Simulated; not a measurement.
# Pd2H8Rb4, r2SCAN: a self-consistent calculation at fixed positions

Program: an electronic-structure code (development build), plane waves with its own PAW datasets. The cell is strained, with displaced atoms. It was generated, and needn't be a real material.

## Input

Lengths are in Å, energies in eV and positions fractional. Keys for the starting density, mixing and convergence are left out.

```yaml
crystal:
  lattice:
    - [6.024921, 0.105435, -0.137016]
    - [0.105435, 5.693936, -0.299331]
    - [-0.199751, -0.436385, 8.950031]
  atoms:
    - { symbol: Pd, position: [0.954845, 0.024788, 0.009457] }
    - { symbol: Pd, position: [0.506647, 0.48075, 0.501065] }
    - { symbol: H, position: [0.173423, 0.197508, 0.005441] }
    - { symbol: H, position: [0.291044, 0.703177, 0.518148] }
    - { symbol: H, position: [0.790696, 0.758706, 0.981726] }
    - { symbol: H, position: [0.686463, 0.286837, 0.482875] }
    - { symbol: H, position: [0.95951, 0.998648, 0.190421] }
    - { symbol: H, position: [0.491165, 0.537316, 0.718614] }
    - { symbol: H, position: [0.524434, 0.479385, 0.301742] }
    - { symbol: H, position: [0.006044, 0.965537, 0.790332] }
    - { symbol: Rb, position: [0.972472, 0.531236, 0.242094] }
    - { symbol: Rb, position: [0.02487, 0.500285, 0.752619] }
    - { symbol: Rb, position: [0.502357, 0.003464, 0.247226] }
    - { symbol: Rb, position: [0.516464, 0.012772, 0.751209] }
kpoints:
  mp_grid: { grid: [3, 3, 2], shift: [0.0, 0.5, 0.5] }
magnetization:
  spin_polarized: false
scf:
  occupations: { method: gaussian, width: 0.0551 }
  lower_state_search: "off"
hamiltonian:
  pseudopotentials: { kind: paw }
  xc: r2scan
basis:
  ecutwfc: 500
```

## Result

- Free energy: -27214.0186 eV per cell, -1943.8585 eV per atom (its zero depends on the PAW datasets)
- Energy extrapolated to zero smearing: -27214.0186 eV per cell
- Valence electrons: 80
- k-points at the start of the run: 9
- Spin: not polarised

Electrons near each atom are the smooth valence density's integral over a sphere (radii in Å: Pd 1.40, H 0.66, Rb 1.40). The spheres may overlap, only waves up to 11 Å⁻¹ are summed, and the values aren't ionic charges.

| Atom | Electrons |
|---|---|
| Pd 1 | 17.42 |
| Pd 2 | 17.48 |
| H 3 | 0.66 |
| H 4 | 0.63 |
| H 5 | 0.62 |
| H 6 | 0.75 |
| H 7 | 0.68 |
| H 8 | 0.60 |
| H 9 | 0.63 |
| H 10 | 0.60 |
| Rb 11 | 7.46 |
| Rb 12 | 7.46 |
| Rb 13 | 7.47 |
| Rb 14 | 7.46 |

Long-wave Fourier components of the smooth valence density, as its integral over the cell times exp(-iG·r), in electrons:

| h k l | d, Å | Re | Im |
|---|---|---|---|
| 0 0 1 | 8.909 | 0.79 | -0.67 |
| 1 0 0 | 6.018 | -0.72 | 6.47 |
| 0 1 0 | 5.670 | -0.12 | -3.34 |
| 1 0 -1 | 5.088 | 30.5 | 4.78 |
| 0 1 -1 | 5.016 | 31.4 | 0.80 |
| 1 0 1 | 4.892 | 34.6 | 3.00 |
| 0 1 1 | 4.581 | 31.6 | -1.46 |
| 0 0 2 | 4.454 | 5.51 | -2.33 |
| 1 1 0 | 4.196 | 9.28 | 5.24 |
| 1 -1 0 | 4.061 | 8.10 | 2.53 |
| 1 1 -1 | 3.957 | -2.50 | 0.83 |
| 1 -1 1 | 3.757 | -0.92 | 7.15 |
| 0 1 -2 | 3.686 | -0.24 | -2.77 |
| 1 0 -2 | 3.655 | -0.36 | 5.33 |

This state isn't known to be the ground state.
